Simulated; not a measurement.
# Ti4Cr2B4, r2SCAN: a self-consistent calculation at fixed positions

Program: an electronic-structure code (development build), plane waves with its own PAW datasets. The cell is a known structure type with other elements put in, at an estimated volume. It was generated, and needn't be a real material.

## Input

Lengths are in Å, energies in eV and positions fractional. Keys for the starting density, mixing and convergence are left out.

```yaml
crystal:
  lattice:
    - [5.810863, 0.0, 0.0]
    - [0.0, 5.810863, 0.0]
    - [0.0, 0.0, 3.141886]
  atoms:
    - { symbol: Ti, position: [0.18, 0.68, 0.5] }
    - { symbol: Ti, position: [0.32, 0.18, 0.5] }
    - { symbol: Ti, position: [0.82, 0.32, 0.5] }
    - { symbol: Ti, position: [0.68, 0.82, 0.5] }
    - { symbol: Cr, position: [0.0, 0.0, 0.0] }
    - { symbol: Cr, position: [0.5, 0.5, 0.0] }
    - { symbol: B, position: [0.389, 0.889, 0.0] }
    - { symbol: B, position: [0.111, 0.389, 0.0] }
    - { symbol: B, position: [0.611, 0.111, 0.0] }
    - { symbol: B, position: [0.889, 0.611, 0.0] }
kpoints:
  mp_grid: { grid: [3, 3, 6], shift: [0.0, 0.0, 0.0] }
magnetization:
  spin_polarized: false
scf:
  occupations: { method: tetrahedron }
  lower_state_search: "off"
hamiltonian:
  pseudopotentials: { kind: paw }
  xc: r2scan
basis:
  ecutwfc: 500
```

## Result

- Free energy: -17415.6590 eV per cell, -1741.5659 eV per atom (its zero depends on the PAW datasets)
- Valence electrons: 88
- k-points at the start of the run: 12
- Spin: not polarised

Electrons near each atom are the smooth valence density's integral over a sphere (radii in Å: Ti 1.40, Cr 1.40, B 1.15). The spheres may overlap, only waves up to 11 Å⁻¹ are summed, and the values aren't ionic charges.

| Atom | Electrons |
|---|---|
| Ti 1 | 11.37 |
| Ti 2 | 11.37 |
| Ti 3 | 11.37 |
| Ti 4 | 11.37 |
| Cr 5 | 13.80 |
| Cr 6 | 13.80 |
| B 7 | 3.11 |
| B 8 | 3.11 |
| B 9 | 3.11 |
| B 10 | 3.11 |

Long-wave Fourier components of the smooth valence density, as its integral over the cell times exp(-iG·r), in electrons:

| h k l | d, Å | Re | Im |
|---|---|---|---|
| 1 1 0 | 4.109 | 11.1 | 0.00 |
| 1 -1 0 | 4.109 | 11.1 | 0.00 |
| 0 0 1 | 3.142 | -4.87 | 0.00 |
| 0 2 0 | 2.905 | 1.16 | 0.00 |
| 2 0 0 | 2.905 | 1.16 | 0.00 |
| 1 2 0 | 2.599 | -15.1 | 0.00 |
| 1 -2 0 | 2.599 | 15.1 | 0.00 |
| 2 1 0 | 2.599 | 15.1 | 0.00 |
| 2 -1 0 | 2.599 | -15.1 | 0.00 |
| 1 1 1 | 2.496 | 18.4 | 0.00 |
| 1 1 -1 | 2.496 | 18.4 | 0.00 |
| 1 -1 1 | 2.496 | 18.4 | 0.00 |
| 1 -1 -1 | 2.496 | 18.4 | 0.00 |
| 0 2 1 | 2.133 | 27.6 | 0.00 |

This state isn't known to be the ground state.
